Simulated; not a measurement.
# FeGaTi, a composed functional: a self-consistent calculation at fixed positions

Program: an electronic-structure code (development build), plane waves with its own PAW datasets. The cell is a known structure type with other elements put in, then strained and with its atoms displaced. It was generated, and needn't be a real material.

## Input

Lengths are in Å, energies in eV and positions fractional. Keys for the starting density, mixing and convergence are left out.

```yaml
crystal:
  lattice:
    - [0.013932, 2.991325, 3.050431]
    - [3.032142, -0.007963, 3.072326]
    - [3.04367, 3.024748, -0.019491]
  atoms:
    - { symbol: Fe, position: [0.997851, 0.994978, 0.008365] }
    - { symbol: Ga, position: [0.480031, 0.494539, 0.50777] }
    - { symbol: Ti, position: [0.246885, 0.253116, 0.2481] }
kpoints:
  mp_grid: { grid: [5, 5, 5], shift: [0.0, 0.5, 0.5] }
magnetization:
  spin_polarized: false
scf:
  occupations: { method: gaussian, width: 0.1741 }
  lower_state_search: "off"
hamiltonian:
  pseudopotentials: { kind: paw }
  xc: { exchange: r2scan, correlation: pbe }
basis:
  ecutwfc: 500
```

## Result

- Free energy: -10776.7726 eV per cell, -3592.2575 eV per atom (its zero depends on the PAW datasets)
- Energy extrapolated to zero smearing: -10776.7495 eV per cell
- Valence electrons: 41
- k-points at the start of the run: 63
- Spin: not polarised

Electrons near each atom are the smooth valence density's integral over a sphere (radii in Å: Fe 1.40, Ga 1.40, Ti 1.40). The spheres may overlap, only waves up to 11 Å⁻¹ are summed, and the values aren't ionic charges.

| Atom | Electrons |
|---|---|
| Fe 1 | 15.40 |
| Ga 2 | 12.09 |
| Ti 3 | 10.94 |

Long-wave Fourier components of the smooth valence density, as its integral over the cell times exp(-iG·r), in electrons:

| h k l | d, Å | Re | Im |
|---|---|---|---|
| 0 0 1 | 3.533 | 2.66 | -8.27 |
| 0 1 0 | 3.514 | 2.39 | -8.01 |
| 1 1 1 | 3.503 | 2.53 | 6.85 |
| 1 0 0 | 3.481 | 2.77 | -9.08 |
| 1 1 0 | 3.071 | 13.3 | 2.00 |
| 0 1 1 | 3.031 | 13.3 | -0.32 |
| 1 0 1 | 3.012 | 13.2 | 0.01 |
| 0 1 -1 | 2.165 | 21.6 | 1.21 |
| 1 2 1 | 2.158 | 21.5 | 1.24 |
| 1 0 -1 | 2.156 | 21.5 | 1.91 |
| 1 1 2 | 2.145 | 21.5 | 0.04 |
| 2 1 1 | 2.136 | 21.2 | 1.92 |
| 1 -1 0 | 2.127 | 21.3 | 0.70 |
| 1 1 -1 | 1.854 | 1.31 | -4.86 |

This state isn't known to be the ground state.
